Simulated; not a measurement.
# C6Al4Zr3, a composed functional: a self-consistent calculation at fixed positions

Program: an electronic-structure code (development build), plane waves with its own PAW datasets. The cell is strained, with displaced atoms. It was generated, and needn't be a real material.

## Input

Lengths are in Å, energies in eV and positions fractional. Keys for the starting density, mixing and convergence are left out.

```yaml
crystal:
  lattice:
    - [1.655043, 2.874675, -0.006963]
    - [-1.657175, 2.875906, -0.000831]
    - [-0.029461, -1.939003, 16.241205]
  atoms:
    - { symbol: C, position: [0.018274, 0.017621, 0.99494] }
    - { symbol: Al, position: [0.518662, 0.528374, 0.601402] }
    - { symbol: C, position: [0.36003, 0.384258, 0.166183] }
    - { symbol: Zr, position: [0.929433, 0.897143, 0.754866] }
    - { symbol: C, position: [0.215681, 0.193999, 0.660484] }
    - { symbol: Al, position: [0.410366, 0.462913, 0.349099] }
    - { symbol: C, position: [0.603673, 0.620165, 0.830879] }
    - { symbol: C, position: [0.550549, 0.439805, 0.490628] }
    - { symbol: Al, position: [0.093791, 0.075447, 0.220292] }
    - { symbol: C, position: [0.099831, 0.11143, 0.331557] }
    - { symbol: Al, position: [0.156725, 0.153963, 0.462454] }
    - { symbol: Zr, position: [0.371985, 0.275966, 0.916106] }
    - { symbol: Zr, position: [0.699354, 0.721513, 0.086761] }
kpoints:
  mp_grid: { grid: [6, 6, 2], shift: [0.0, 0.5, 0.5] }
magnetization:
  spin_polarized: false
scf:
  occupations: { method: fermi_dirac, width: 0.109 }
  lower_state_search: "off"
hamiltonian:
  pseudopotentials: { kind: paw }
  xc: { exchange: r2scan, correlation: pbe }
basis:
  ecutwfc: 500
```

## Result

- Free energy: -16263.1230 eV per cell, -1251.0095 eV per atom (its zero depends on the PAW datasets)
- Energy extrapolated to zero smearing: -16263.0934 eV per cell
- Valence electrons: 72
- k-points at the start of the run: 36
- Spin: not polarised

Electrons near each atom are the smooth valence density's integral over a sphere (radii in Å: C 1.06, Al 1.40, Zr 1.40). The spheres may overlap, only waves up to 11 Å⁻¹ are summed, and the values aren't ionic charges.

| Atom | Electrons |
|---|---|
| C 1 | 3.88 |
| Al 2 | 2.84 |
| C 3 | 4.03 |
| Zr 4 | 10.20 |
| C 5 | 3.85 |
| Al 6 | 3.13 |
| C 7 | 3.98 |
| C 8 | 4.21 |
| Al 9 | 3.11 |
| C 10 | 4.31 |
| Al 11 | 3.13 |
| Zr 12 | 10.31 |
| Zr 13 | 10.25 |

Long-wave Fourier components of the smooth valence density, as its integral over the cell times exp(-iG·r), in electrons:

| h k l | d, Å | Re | Im |
|---|---|---|---|
| 0 0 1 | 16.238 | 14.1 | 7.23 |
| 0 0 2 | 8.119 | -0.47 | 1.15 |
| 0 0 3 | 5.413 | -1.52 | -7.72 |
| 0 0 4 | 4.060 | -1.25 | 0.34 |
| 0 0 5 | 3.248 | -9.41 | 6.10 |
| 1 1 -1 | 2.871 | -0.99 | 1.85 |
| 0 1 0 | 2.866 | 1.65 | -2.27 |
| 1 0 0 | 2.864 | -1.69 | -0.80 |
| 1 1 0 | 2.855 | -1.32 | 2.16 |
| 1 0 -1 | 2.851 | -2.33 | -0.02 |
| 0 1 -1 | 2.851 | 0.92 | -0.49 |
| 1 1 -2 | 2.800 | 0.24 | -6.94 |
| 0 1 1 | 2.796 | -0.07 | 6.19 |
| 1 0 1 | 2.790 | -2.74 | 4.17 |

This state isn't known to be the ground state.
